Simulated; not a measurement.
# TePb, r2SCAN: a self-consistent calculation at fixed positions

Program: an electronic-structure code (development build), plane waves with its own PAW datasets. The cell matches entry 1538618 of the Crystallography Open Database, at 1.014 times its volume per atom.

## Input

Lengths are in Å, energies in eV and positions fractional. Keys for the starting density, mixing and convergence are left out.

```yaml
crystal:
  lattice:
    - [0.0, 3.24643431, 3.24643431]
    - [3.24643431, 0.0, 3.24643431]
    - [3.24643431, 3.24643431, 0.0]
  atoms:
    - { symbol: Te, position: [0.5, 0.5, 0.5] }
    - { symbol: Pb, position: [0.0, 0.0, 0.0] }
kpoints:
  mp_grid: { grid: [5, 5, 5], shift: [0.0, 0.0, 0.0] }
magnetization:
  spin_polarized: false
scf:
  occupations: { method: fermi_dirac }
  lower_state_search: "off"
hamiltonian:
  pseudopotentials: { kind: paw }
  xc: r2scan
basis:
  ecutwfc: 500
```

## Result

- Free energy: -18916.6831 eV per cell, -9458.3416 eV per atom (its zero depends on the PAW datasets)
- Energy extrapolated to zero smearing: -18916.6830 eV per cell
- Valence electrons: 30
- k-points at the start of the run: 10
- Spin: not polarised

Electrons near each atom are the smooth valence density's integral over a sphere (radii in Å: Te 1.40, Pb 1.40). The spheres may overlap, only waves up to 11 Å⁻¹ are summed, and the values aren't ionic charges.

| Atom | Electrons |
|---|---|
| Te 1 | 14.13 |
| Pb 2 | 11.86 |

Long-wave Fourier components of the smooth valence density, as its integral over the cell times exp(-iG·r), in electrons:

| h k l | d, Å | Re | Im |
|---|---|---|---|
| 0 0 1 | 3.749 | -2.12 | 0.00 |
| 0 1 0 | 3.749 | -2.12 | 0.00 |
| 1 0 0 | 3.749 | -2.12 | 0.00 |
| 1 1 1 | 3.749 | -2.12 | 0.00 |
| 0 1 1 | 3.246 | 18.1 | 0.00 |
| 1 0 1 | 3.246 | 18.1 | 0.00 |
| 1 1 0 | 3.246 | 18.1 | 0.00 |
| 0 1 -1 | 2.296 | 12.5 | 0.00 |
| 1 0 -1 | 2.296 | 12.5 | 0.00 |
| 1 1 2 | 2.296 | 12.5 | 0.00 |
| 1 2 1 | 2.296 | 12.5 | 0.00 |
| 1 -1 0 | 2.296 | 12.5 | 0.00 |
| 2 1 1 | 2.296 | 12.5 | 0.00 |
| 0 1 2 | 1.958 | -1.61 | 0.00 |

This state isn't known to be the ground state.
